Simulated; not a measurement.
# As2Cs2H4O8, PBE: a self-consistent calculation at fixed positions

Program: an electronic-structure code (development build), plane waves with its own PAW datasets. The cell is a known structure type with other elements put in, at an estimated volume, with no exact symmetry. It was generated, and needn't be a real material.

## Input

Lengths are in Å, energies in eV and positions fractional. Keys for the starting density, mixing and convergence are left out.

```yaml
crystal:
  lattice:
    - [0.028821, 5.4991256, 3.8173899]
    - [-0.0304662, -5.55481702, 3.89595907]
    - [5.60174824, 0.05859192, -3.85787855]
  atoms:
    - { symbol: As, position: [0.016936, 0.016062, 0.024136] }
    - { symbol: As, position: [0.737572, 0.251274, 0.497831] }
    - { symbol: Cs, position: [0.489518, 0.494824, 0.016948] }
    - { symbol: Cs, position: [0.236837, 0.737026, 0.476227] }
    - { symbol: H, position: [0.002943, 0.649292, 0.917188] }
    - { symbol: H, position: [0.724131, 0.10129, 0.101371] }
    - { symbol: H, position: [0.850526, 0.975912, 0.591419] }
    - { symbol: H, position: [0.394723, 0.264792, 0.428464] }
    - { symbol: O, position: [0.221864, 0.264329, 0.227816] }
    - { symbol: O, position: [0.042555, 0.971251, 0.767637] }
    - { symbol: O, position: [0.734475, 0.292287, 0.271129] }
    - { symbol: O, position: [0.039877, 0.460591, 0.74348] }
    - { symbol: O, position: [0.034608, 0.777997, 0.051427] }
    - { symbol: O, position: [0.738274, 0.952472, 0.936532] }
    - { symbol: O, position: [0.708113, 0.977556, 0.42782] }
    - { symbol: O, position: [0.529729, 0.261099, 0.567095] }
kpoints:
  mp_grid: { grid: [4, 3, 3], shift: [0.0, 0.5, 0.0] }
magnetization:
  spin_polarized: false
scf:
  occupations: { method: fermi_dirac, width: 0.0441 }
hamiltonian:
  pseudopotentials: { kind: paw }
  xc: pbe
basis:
  ecutwfc: 420
```

## Result

- Free energy: -25655.8840 eV per cell, -1603.4928 eV per atom (its zero depends on the PAW datasets)
- Energy extrapolated to zero smearing: -25655.8840 eV per cell
- Valence electrons: 100
- k-points at the start of the run: 19
- Spin: not polarised

Electrons near each atom are the smooth valence density's integral over a sphere (radii in Å: As 1.40, Cs 1.40, H 0.66, O 0.95). The spheres may overlap, only waves up to 11 Å⁻¹ are summed, and the values aren't ionic charges.

| Atom | Electrons |
|---|---|
| As 1 | 17.67 |
| As 2 | 17.01 |
| Cs 3 | 6.72 |
| Cs 4 | 6.71 |
| H 5 | 1.19 |
| H 6 | 0.63 |
| H 7 | 0.64 |
| H 8 | 0.81 |
| O 9 | 6.02 |
| O 10 | 5.73 |
| O 11 | 5.82 |
| O 12 | 5.67 |
| O 13 | 6.00 |
| O 14 | 5.88 |
| O 15 | 5.85 |
| O 16 | 5.96 |

Long-wave Fourier components of the smooth valence density, as its integral over the cell times exp(-iG·r), in electrons:

| h k l | d, Å | Re | Im |
|---|---|---|---|
| 0 0 1 | 5.601 | 0.65 | -3.25 |
| 0 1 -1 | 5.551 | 15.8 | 17.2 |
| 1 -1 0 | 5.526 | 0.04 | -1.38 |
| 0 1 0 | 5.521 | 16.2 | -17.4 |
| 1 0 0 | 5.494 | 16.0 | 13.5 |
| 1 0 -1 | 5.466 | 17.8 | -17.8 |
| 1 -1 1 | 3.955 | 34.4 | 0.12 |
| 1 -1 -1 | 3.913 | 34.0 | 1.51 |
| 1 1 -1 | 3.856 | 1.22 | -0.30 |
| 0 1 -2 | 3.230 | 18.1 | -1.20 |
| 1 0 1 | 3.218 | 18.8 | -5.19 |
| 1 -2 1 | 3.212 | 4.49 | 17.2 |
| 0 1 1 | 3.212 | 2.31 | 15.5 |
| 1 0 -2 | 3.201 | 3.85 | 16.5 |

This state isn't known to be the ground state.
